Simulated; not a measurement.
# Sr2F2P2Se3, r2SCAN: a self-consistent calculation at fixed positions

Program: an electronic-structure code (development build), plane waves with its own PAW datasets. The cell is a crystal's, with a point defect. It was generated, and needn't be a real material.

## Input

Lengths are in Å, energies in eV and positions fractional. Keys for the starting density, mixing and convergence are left out.

```yaml
crystal:
  lattice:
    - [3.985156, -0.000955, 0.001474]
    - [-0.000955, 3.981195, 9.3e-05]
    - [0.004994, 0.000317, 13.496665]
  atoms:
    - { symbol: Sr, position: [0.257297, 0.289991, 0.107481] }
    - { symbol: Sr, position: [0.759816, 0.753519, 0.896165] }
    - { symbol: F, position: [0.730394, 0.24062, 0.991976] }
    - { symbol: F, position: [0.25964, 0.743833, 0.006776] }
    - { symbol: P, position: [0.218317, 0.241714, 0.623593] }
    - { symbol: P, position: [0.740244, 0.727574, 0.37119] }
    - { symbol: Se, position: [0.735212, 0.761458, 0.618876] }
    - { symbol: Se, position: [0.27395, 0.283129, 0.811774] }
    - { symbol: Se, position: [0.76036, 0.720533, 0.183258] }
kpoints:
  mp_grid: { grid: [5, 5, 2], shift: [0.0, 0.5, 0.0] }
magnetization:
  spin_polarized: false
scf:
  occupations: { method: fermi_dirac }
  lower_state_search: "off"
hamiltonian:
  pseudopotentials: { kind: paw }
  xc: r2scan
total_charge: 1
basis:
  ecutwfc: 500
```

## Result

- Free energy: -26695.2031 eV per cell, -2966.1337 eV per atom (its zero depends on the PAW datasets)
- Energy extrapolated to zero smearing: -26695.1223 eV per cell
- Valence electrons: 91
- k-points at the start of the run: 26
- Spin: not polarised

Electrons near each atom are the smooth valence density's integral over a sphere (radii in Å: Sr 1.40, F 0.96, P 1.39, Se 1.40). The spheres may overlap, only waves up to 11 Å⁻¹ are summed, and the values aren't ionic charges.

| Atom | Electrons |
|---|---|
| Sr 1 | 8.12 |
| Sr 2 | 8.10 |
| F 3 | 6.76 |
| F 4 | 6.76 |
| P 5 | 3.83 |
| P 6 | 3.64 |
| Se 7 | 14.68 |
| Se 8 | 14.93 |
| Se 9 | 14.97 |

Long-wave Fourier components of the smooth valence density, as its integral over the cell times exp(-iG·r), in electrons:

| h k l | d, Å | Re | Im |
|---|---|---|---|
| 0 0 1 | 13.497 | 23.0 | 10.6 |
| 0 0 2 | 6.748 | -1.92 | -15.1 |
| 0 0 3 | 4.499 | -5.29 | 9.66 |
| 1 0 0 | 3.985 | -2.93 | 12.7 |
| 0 1 0 | 3.981 | -5.52 | 12.8 |
| 1 0 1 | 3.823 | 9.08 | -11.0 |
| 1 0 -1 | 3.821 | -10.7 | -6.11 |
| 0 1 1 | 3.819 | 7.52 | -6.64 |
| 0 1 -1 | 3.818 | -14.2 | -10.0 |
| 1 0 2 | 3.433 | 12.5 | 0.64 |
| 1 0 -2 | 3.430 | -13.3 | 2.11 |
| 0 1 2 | 3.429 | 18.2 | 1.65 |
| 0 1 -2 | 3.429 | -11.9 | 1.36 |
| 0 0 4 | 3.374 | -14.2 | -1.55 |

This state isn't known to be the ground state.
